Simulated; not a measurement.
# V2N6Ca6, r2SCAN: a self-consistent calculation at fixed positions

Program: an electronic-structure code (development build), plane waves with its own PAW datasets. The cell is disordered. It was generated, and needn't be a real material.

## Input

Lengths are in Å, energies in eV and positions fractional. Keys for the starting density, mixing and convergence are left out.

```yaml
crystal:
  lattice:
    - [6.262435, 0.932319, 1.196308]
    - [-0.096663, 6.167663, -0.156006]
    - [0.711526, -1.083987, 6.821436]
  atoms:
    - { symbol: V, position: [0.000662, 0.839181, 0.132855] }
    - { symbol: V, position: [0.979934, 0.491607, 0.789598] }
    - { symbol: "N", position: [0.222409, 0.595119, 0.249894] }
    - { symbol: "N", position: [0.690724, 0.702638, 0.114571] }
    - { symbol: "N", position: [0.809733, 0.264679, 0.592588] }
    - { symbol: "N", position: [0.803803, 0.018185, 0.948063] }
    - { symbol: "N", position: [0.767093, 0.616316, 0.326201] }
    - { symbol: "N", position: [0.157962, 0.433173, 0.03108] }
    - { symbol: Ca, position: [0.182487, 0.23932, 0.356646] }
    - { symbol: Ca, position: [0.451957, 0.894544, 0.952902] }
    - { symbol: Ca, position: [0.560572, 0.993295, 0.515148] }
    - { symbol: Ca, position: [0.085391, 0.882144, 0.61359] }
    - { symbol: Ca, position: [0.554268, 0.373001, 0.981787] }
    - { symbol: Ca, position: [0.477239, 0.512186, 0.585458] }
kpoints:
  mp_grid: { grid: [3, 3, 3], shift: [0.0, 0.5, 0.5] }
magnetization:
  spin_polarized: false
scf:
  occupations: { method: fermi_dirac }
  lower_state_search: "off"
hamiltonian:
  pseudopotentials: { kind: paw }
  xc: r2scan
basis:
  ecutwfc: 500
```

## Result

- Free energy: -19063.7115 eV per cell, -1361.6937 eV per atom (its zero depends on the PAW datasets)
- Energy extrapolated to zero smearing: -19063.5169 eV per cell
- Valence electrons: 116
- k-points at the start of the run: 14
- Spin: not polarised

Electrons near each atom are the smooth valence density's integral over a sphere (radii in Å: V 1.40, N 1.02, Ca 1.40). The spheres may overlap, only waves up to 11 Å⁻¹ are summed, and the values aren't ionic charges.

| Atom | Electrons |
|---|---|
| V 1 | 11.77 |
| V 2 | 11.72 |
| N 3 | 4.57 |
| N 4 | 4.58 |
| N 5 | 4.60 |
| N 6 | 4.52 |
| N 7 | 4.50 |
| N 8 | 4.51 |
| Ca 9 | 8.58 |
| Ca 10 | 8.59 |
| Ca 11 | 8.56 |
| Ca 12 | 8.52 |
| Ca 13 | 8.61 |
| Ca 14 | 8.59 |

Long-wave Fourier components of the smooth valence density, as its integral over the cell times exp(-iG·r), in electrons:

| h k l | d, Å | Re | Im |
|---|---|---|---|
| 0 0 1 | 6.535 | 6.17 | 1.53 |
| 1 0 0 | 6.120 | 7.16 | 1.05 |
| 0 1 0 | 5.966 | -6.60 | 9.45 |
| 1 0 1 | 5.296 | -2.50 | 1.59 |
| 0 1 -1 | 5.000 | -9.72 | 12.2 |
| 1 1 0 | 4.721 | -3.59 | 7.69 |
| 1 -1 1 | 4.011 | -2.99 | -21.1 |
| 0 1 1 | 3.984 | 4.37 | 4.21 |
| 1 0 -1 | 3.935 | 8.08 | 5.65 |
| 1 -1 0 | 3.931 | 0.51 | -3.32 |
| 1 1 1 | 3.913 | 2.03 | 12.2 |
| 1 1 -1 | 3.747 | -7.48 | 2.90 |
| 1 0 2 | 3.307 | -22.7 | 0.85 |
| 0 0 2 | 3.268 | 13.1 | -9.57 |

This state isn't known to be the ground state.
